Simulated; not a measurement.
# H2S, a composed functional: a self-consistent calculation at fixed positions

Program: an electronic-structure code (development build), plane waves with its own PAW datasets. The cell matches entry 1539474 of the Crystallography Open Database, at 1.041 times its volume per atom.

## Input

Lengths are in Å, energies in eV and positions fractional. Keys for the starting density, mixing and convergence are left out.

```yaml
crystal:
  lattice:
    - [0.0, 2.894169, 2.894169]
    - [2.894169, 0.0, 2.894169]
    - [2.894169, 2.894169, 0.0]
  atoms:
    - { symbol: H, position: [0.25, 0.25, 0.25] }
    - { symbol: H, position: [0.75, 0.75, 0.75] }
    - { symbol: S, position: [0.0, 0.0, 0.0] }
kpoints:
  mp_grid: { grid: [3, 3, 3], shift: [0, 0, 0] }
magnetization:
  spin_polarized: false
scf:
  occupations: { method: fermi_dirac }
hamiltonian:
  pseudopotentials: { kind: paw }
  xc:
    exchange: pbe
    correlation: pbe
    exx: { coeff: 0.424, omega: 0.283 }
basis:
  ecutwfc: 420
```

## Result

The hybrid ran on the mesh above. Its free energy and density were then corrected to a 5×5×5 mesh, by adding the change that a PBE run showed between the two meshes.

- Free energy: -928.8140 eV per cell, -309.6047 eV per atom (its zero depends on the PAW datasets)
- Valence electrons: 8
- k-points at the start of the run: 4
- Spin: not polarised

Electrons near each atom are the smooth valence density's integral over a sphere (radii in Å: H 0.66, S 1.32). The spheres may overlap, only waves up to 11 Å⁻¹ are summed, and the values aren't ionic charges.

| Atom | Electrons |
|---|---|
| H 1 | 0.30 |
| H 2 | 0.30 |
| S 3 | 4.89 |

Long-wave Fourier components of the smooth valence density, as its integral over the cell times exp(-iG·r), in electrons:

| h k l | d, Å | Re | Im |
|---|---|---|---|
| 0 0 1 | 3.342 | 2.99 | 0.00 |
| 0 1 0 | 3.342 | 2.99 | 0.00 |
| 1 0 0 | 3.342 | 2.99 | 0.00 |
| 1 1 1 | 3.342 | 2.99 | 0.00 |
| 0 1 1 | 2.894 | 1.53 | 0.00 |
| 1 0 1 | 2.894 | 1.53 | 0.00 |
| 1 1 0 | 2.894 | 1.53 | 0.00 |
| 1 2 1 | 2.046 | 1.26 | 0.00 |
| 2 1 1 | 2.046 | 1.26 | 0.00 |
| 0 1 -1 | 2.046 | 1.26 | 0.00 |
| 1 0 -1 | 2.046 | 1.26 | 0.00 |
| 1 1 2 | 2.046 | 1.26 | 0.00 |
| 1 -1 0 | 2.046 | 1.26 | 0.00 |
| 0 1 2 | 1.745 | 0.30 | 0.00 |

This state isn't known to be the ground state.
